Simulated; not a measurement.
# F12Ti2Rb4K2, PBE: a self-consistent calculation at fixed positions

Program: an electronic-structure code (development build), plane waves with its own PAW datasets. The cell is a slab in vacuum. It was generated, and needn't be a real material.

## Input

Lengths are in Å, energies in eV and positions fractional. Keys for the starting density, mixing and convergence are left out.

```yaml
crystal:
  lattice:
    - [6.217, 0.0, 0.0]
    - [-2.992459, -5.505864, 0.0]
    - [0.0, 0.0, 21.949246]
  atoms:
    - { symbol: F, position: [0.497431, 0.08201, 0.200785] }
    - { symbol: F, position: [0.157948, 0.423557, 0.438313] }
    - { symbol: F, position: [0.640607, 0.361355, 0.096561] }
    - { symbol: F, position: [0.308654, 0.711741, 0.333705] }
    - { symbol: F, position: [0.079868, 0.36155, 0.095252] }
    - { symbol: F, position: [0.750955, 0.718983, 0.334513] }
    - { symbol: F, position: [0.936209, 0.07586, 0.201338] }
    - { symbol: F, position: [0.595884, 0.426455, 0.439139] }
    - { symbol: F, position: [0.938064, 0.520965, 0.200343] }
    - { symbol: F, position: [0.602533, 0.878056, 0.439739] }
    - { symbol: F, position: [0.649625, 0.930147, 0.096327] }
    - { symbol: F, position: [0.319414, 0.286666, 0.335506] }
    - { symbol: Ti, position: [0.789753, 0.217393, 0.14783], spin: 1.0 }
    - { symbol: Ti, position: [0.452628, 0.576597, 0.387726], spin: 1.0 }
    - { symbol: Rb, position: [0.460445, 0.557136, 0.208727] }
    - { symbol: Rb, position: [0.110763, 0.909838, 0.444101] }
    - { symbol: Rb, position: [0.129484, 0.88295, 0.088867] }
    - { symbol: Rb, position: [0.786047, 0.237338, 0.325484] }
    - { symbol: K, position: [0.4569, 0.543049, 0.031419] }
    - { symbol: K, position: [0.126973, 0.899953, 0.266462] }
kpoints:
  mp_grid: { grid: [4, 3, 1], shift: [0.0, 0.5, 0.0] }
magnetization:
  spin_polarized: true
scf:
  occupations: { method: cold, width: 0.0322 }
hamiltonian:
  pseudopotentials: { kind: paw }
  xc: pbe
basis:
  ecutwfc: 420
```

## Result

- Free energy: -30870.5763 eV per cell, -1543.5288 eV per atom (its zero depends on the PAW datasets)
- Energy extrapolated to zero smearing: -30870.5762 eV per cell
- Valence electrons: 162
- k-points at the start of the run: 7
- Spin: collinear
- Total spin moment of the cell: about 1.3 μB

Electrons near each atom are the smooth valence density's integral over a sphere (radii in Å: F 0.96, Ti 1.40, Rb 1.40, K 1.40). The spheres may overlap, only waves up to 11 Å⁻¹ are summed, and the values aren't ionic charges. The spin moments are the program's own, from other spheres that don't overlap.

| Atom | Electrons | Spin moment, μB |
|---|---|---|
| F 1 | 6.72 | 0.01 |
| F 2 | 6.68 | 0.01 |
| F 3 | 6.73 | 0.00 |
| F 4 | 6.73 | 0.00 |
| F 5 | 6.72 | 0.01 |
| F 6 | 6.71 | 0.00 |
| F 7 | 6.73 | 0.00 |
| F 8 | 6.68 | -0.01 |
| F 9 | 6.71 | 0.01 |
| F 10 | 6.67 | 0.01 |
| F 11 | 6.72 | 0.01 |
| F 12 | 6.72 | 0.01 |
| Ti 13 | 11.73 | 0.66 |
| Ti 14 | 11.65 | 0.38 |
| Rb 15 | 7.44 | 0.00 |
| Rb 16 | 7.43 | 0.00 |
| Rb 17 | 7.44 | 0.00 |
| Rb 18 | 7.44 | 0.00 |
| K 19 | 7.86 | 0.00 |
| K 20 | 7.94 | 0.00 |

Long-wave Fourier components of the smooth valence density, as the integral over the cell of the density times exp(-iG·r), in electrons:

| h k l | d, Å | Re | Im |
|---|---|---|---|
| 0 0 1 | 21.949 | -3.25 | -109 |
| 0 0 2 | 10.975 | -8.58 | 0.46 |
| 0 0 3 | 7.316 | -7.27 | -44.1 |
| 0 1 0 | 5.506 | -11.7 | -2.95 |
| 0 0 4 | 5.487 | -25.6 | 9.78 |
| 1 0 0 | 5.462 | -13.0 | 4.31 |
| 1 -1 0 | 5.365 | 4.50 | 13.9 |
| 0 1 1 | 5.340 | 1.15 | -9.57 |
| 0 1 -1 | 5.340 | 10.1 | -16.7 |
| 1 0 1 | 5.301 | 12.4 | 15.4 |
| 1 0 -1 | 5.301 | 1.79 | 6.97 |
| 1 -1 1 | 5.211 | -5.57 | 1.44 |
| 1 -1 -1 | 5.211 | -19.7 | -2.34 |
| 0 1 2 | 4.921 | -29.9 | -8.01 |

This state isn't known to be the ground state.
